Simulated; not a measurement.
# F2Cd, LDA: a self-consistent calculation at fixed positions

Program: an electronic-structure code (development build), plane waves with its own PAW datasets. The cell is a crystal's, with a point defect. It was generated, and needn't be a real material.

## Input

Lengths are in Å, energies in eV and positions fractional. Keys for the starting density, mixing and convergence are left out.

```yaml
crystal:
  lattice:
    - [-0.019545, 2.625467, 2.742993]
    - [2.705455, 0.026125, 2.697323]
    - [2.734513, 2.608855, -0.002933]
  atoms:
    - { symbol: F, position: [0.032617, 0.022188, 0.961343] }
    - { symbol: Cd, position: [0.204899, 0.240807, 0.264488] }
    - { symbol: F, position: [0.789663, 0.767436, 0.7346] }
kpoints:
  mp_grid: { grid: [6, 6, 6], shift: [0.0, 0.5, 0.5] }
magnetization:
  spin_polarized: false
scf:
  occupations: { method: fermi_dirac }
  lower_state_search: "off"
hamiltonian:
  pseudopotentials: { kind: paw }
  xc: lda
basis:
  ecutwfc: 420
```

## Result

- Free energy: -9704.7517 eV per cell, -3234.9172 eV per atom (its zero depends on the PAW datasets)
- Energy extrapolated to zero smearing: -9704.7516 eV per cell
- Valence electrons: 34
- k-points at the start of the run: 108
- Spin: not polarised

Electrons near each atom are the smooth valence density's integral over a sphere (radii in Å: F 0.96, Cd 1.40). The spheres may overlap, only waves up to 11 Å⁻¹ are summed, and the values aren't ionic charges.

| Atom | Electrons |
|---|---|
| F 1 | 6.68 |
| Cd 2 | 18.50 |
| F 3 | 6.63 |

Long-wave Fourier components of the smooth valence density, as its integral over the cell times exp(-iG·r), in electrons:

| h k l | d, Å | Re | Im |
|---|---|---|---|
| 1 0 0 | 3.129 | 10.7 | -8.91 |
| 0 0 1 | 3.103 | 3.64 | -6.73 |
| 1 1 1 | 3.101 | 0.72 | 7.29 |
| 0 1 0 | 3.060 | 6.90 | -8.80 |
| 0 1 1 | 2.729 | -12.6 | 1.02 |
| 1 1 0 | 2.721 | -11.8 | -4.12 |
| 1 0 1 | 2.604 | -11.9 | -1.38 |
| 1 0 -1 | 1.944 | 15.4 | 0.35 |
| 1 2 1 | 1.910 | 15.5 | 0.42 |
| 2 1 1 | 1.897 | 14.3 | 1.50 |
| 1 1 2 | 1.888 | 15.9 | 1.29 |
| 1 -1 0 | 1.881 | 15.7 | 1.18 |
| 0 1 -1 | 1.866 | 15.4 | -0.83 |
| 2 1 0 | 1.649 | -3.26 | 1.63 |

This state isn't known to be the ground state.
